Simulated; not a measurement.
# Li2S2Ru2, r2SCAN: a self-consistent calculation at fixed positions

Program: an electronic-structure code (development build), plane waves with its own PAW datasets. The cell is a known structure type with other elements put in, at an estimated volume. It was generated, and needn't be a real material.

## Input

Lengths are in Å, energies in eV and positions fractional. Keys for the starting density, mixing and convergence are left out.

```yaml
crystal:
  lattice:
    - [3.743866, 0.0, 0.0]
    - [0.0, 3.743866, 0.0]
    - [0.0, 0.0, 6.139635]
  atoms:
    - { symbol: Li, position: [0.0, 0.0, 0.0] }
    - { symbol: Li, position: [0.5, 0.5, 0.0] }
    - { symbol: S, position: [0.0, 0.5, 0.1798] }
    - { symbol: S, position: [0.5, 0.0, 0.8202] }
    - { symbol: Ru, position: [0.0, 0.5, 0.6576] }
    - { symbol: Ru, position: [0.5, 0.0, 0.3424] }
kpoints:
  mp_grid: { grid: [5, 5, 3], shift: [0.5, 0.5, 0.5] }
magnetization:
  spin_polarized: false
scf:
  occupations: { method: fermi_dirac }
  lower_state_search: "off"
hamiltonian:
  pseudopotentials: { kind: paw }
  xc: r2scan
basis:
  ecutwfc: 500
```

## Result

- Free energy: -14001.3328 eV per cell, -2333.5555 eV per atom (its zero depends on the PAW datasets)
- Energy extrapolated to zero smearing: -14001.2344 eV per cell
- Valence electrons: 50
- k-points at the start of the run: 12
- Spin: not polarised

Electrons near each atom are the smooth valence density's integral over a sphere (radii in Å: Li 1.40, S 1.32, Ru 1.40). The spheres may overlap, only waves up to 11 Å⁻¹ are summed, and the values aren't ionic charges.

| Atom | Electrons |
|---|---|
| Li 1 | 4.00 |
| Li 2 | 4.00 |
| S 3 | 5.40 |
| S 4 | 5.40 |
| Ru 5 | 14.66 |
| Ru 6 | 14.66 |

Long-wave Fourier components of the smooth valence density, as its integral over the cell times exp(-iG·r), in electrons:

| h k l | d, Å | Re | Im |
|---|---|---|---|
| 0 0 1 | 6.140 | -5.99 | 0.00 |
| 0 1 1 | 3.196 | 0.00 | -11.9 |
| 0 1 -1 | 3.196 | 0.00 | 11.9 |
| 1 0 1 | 3.196 | 0.00 | 11.9 |
| 1 0 -1 | 3.196 | 0.00 | -11.9 |
| 0 0 2 | 3.070 | -7.36 | 0.00 |
| 1 1 0 | 2.647 | -17.6 | 0.00 |
| 1 -1 0 | 2.647 | -17.6 | 0.00 |
| 1 1 1 | 2.431 | 10.3 | 0.00 |
| 1 1 -1 | 2.431 | 10.3 | 0.00 |
| 1 -1 1 | 2.431 | 10.3 | 0.00 |
| 1 -1 -1 | 2.431 | 10.3 | 0.00 |
| 0 1 2 | 2.374 | 0.00 | 16.1 |
| 0 1 -2 | 2.374 | 0.00 | -16.1 |

This state isn't known to be the ground state.
